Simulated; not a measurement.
# O2CoH, a composed functional: a self-consistent calculation at fixed positions

Program: an electronic-structure code (development build), plane waves with its own PAW datasets. The cell is a crystal's, with a point defect. It was generated, and needn't be a real material.

## Input

Lengths are in Å, energies in eV and positions fractional. Keys for the starting density, mixing and convergence are left out.

```yaml
crystal:
  lattice:
    - [2.855411, 0.069435, 0.003431]
    - [-1.367572, 2.374954, 0.033559]
    - [-1.402386, 0.831127, 4.408576]
  atoms:
    - { symbol: O, position: [0.00814, 0.00912, 0.012567], spin: 0.0 }
    - { symbol: O, position: [0.427312, 0.592205, 0.221032], spin: 0.0 }
    - { symbol: Co, position: [0.579631, 0.382317, 0.784061], spin: 3.0 }
    - { symbol: H, position: [0.466193, 0.516689, 0.479122], spin: 0.0 }
kpoints:
  mp_grid: { grid: [7, 8, 4], shift: [0, 0, 0] }
magnetization:
  spin_polarized: true
scf:
  occupations: { method: fermi_dirac }
hamiltonian:
  pseudopotentials: { kind: paw }
  xc:
    exchange: hjs_pbesol
    correlation: pbesol
    exx: { coeff: 0.187, omega: 0.27 }
basis:
  ecutwfc: 420
```

## Result

- Free energy: -6228.9368 eV per cell, -1557.2342 eV per atom (its zero depends on the PAW datasets)
- Energy extrapolated to zero smearing: -6228.9245 eV per cell
- Valence electrons: 30
- k-points at the start of the run: 114
- Spin: collinear
- Total spin moment of the cell: about 0.0 μB

Electrons near each atom are the smooth valence density's integral over a sphere (radii in Å: O 0.95, Co 1.39, H 0.66). The spheres may overlap, only waves up to 11 Å⁻¹ are summed, and the values aren't ionic charges. The spin moments are the program's own, from other spheres that don't overlap.

| Atom | Electrons | Spin moment, μB |
|---|---|---|
| O 1 | 5.63 | -0.55 |
| O 2 | 5.54 | -0.45 |
| Co 3 | 17.44 | 0.92 |
| H 4 | 0.98 | 0.01 |

Long-wave Fourier components of the smooth valence density, as the integral over the cell of the density times exp(-iG·r), in electrons:

| h k l | d, Å | Re | Im |
|---|---|---|---|
| 0 0 1 | 4.397 | 8.38 | 8.57 |
| 1 0 0 | 2.472 | -10.0 | 3.54 |
| 1 -1 -1 | 2.369 | -8.99 | -3.20 |
| 0 1 0 | 2.356 | -7.95 | -5.62 |
| 1 0 -1 | 2.333 | 8.07 | 7.17 |
| 0 1 1 | 2.282 | 10.6 | -6.50 |
| 1 -1 0 | 2.248 | 9.03 | -6.94 |
| 0 0 2 | 2.199 | -8.85 | 2.80 |
| 1 0 1 | 2.013 | -4.79 | -5.23 |
| 1 -1 -2 | 1.954 | -5.57 | 5.62 |
| 0 1 -1 | 1.918 | -6.38 | 3.37 |
| 0 1 2 | 1.804 | 12.9 | 1.59 |
| 1 0 -2 | 1.804 | 13.4 | -0.20 |
| 1 -1 1 | 1.765 | 12.9 | -0.08 |

This state isn't known to be the ground state. A hybrid can settle in a wrong state on a partly filled d or f shell, so these values are doubtful.
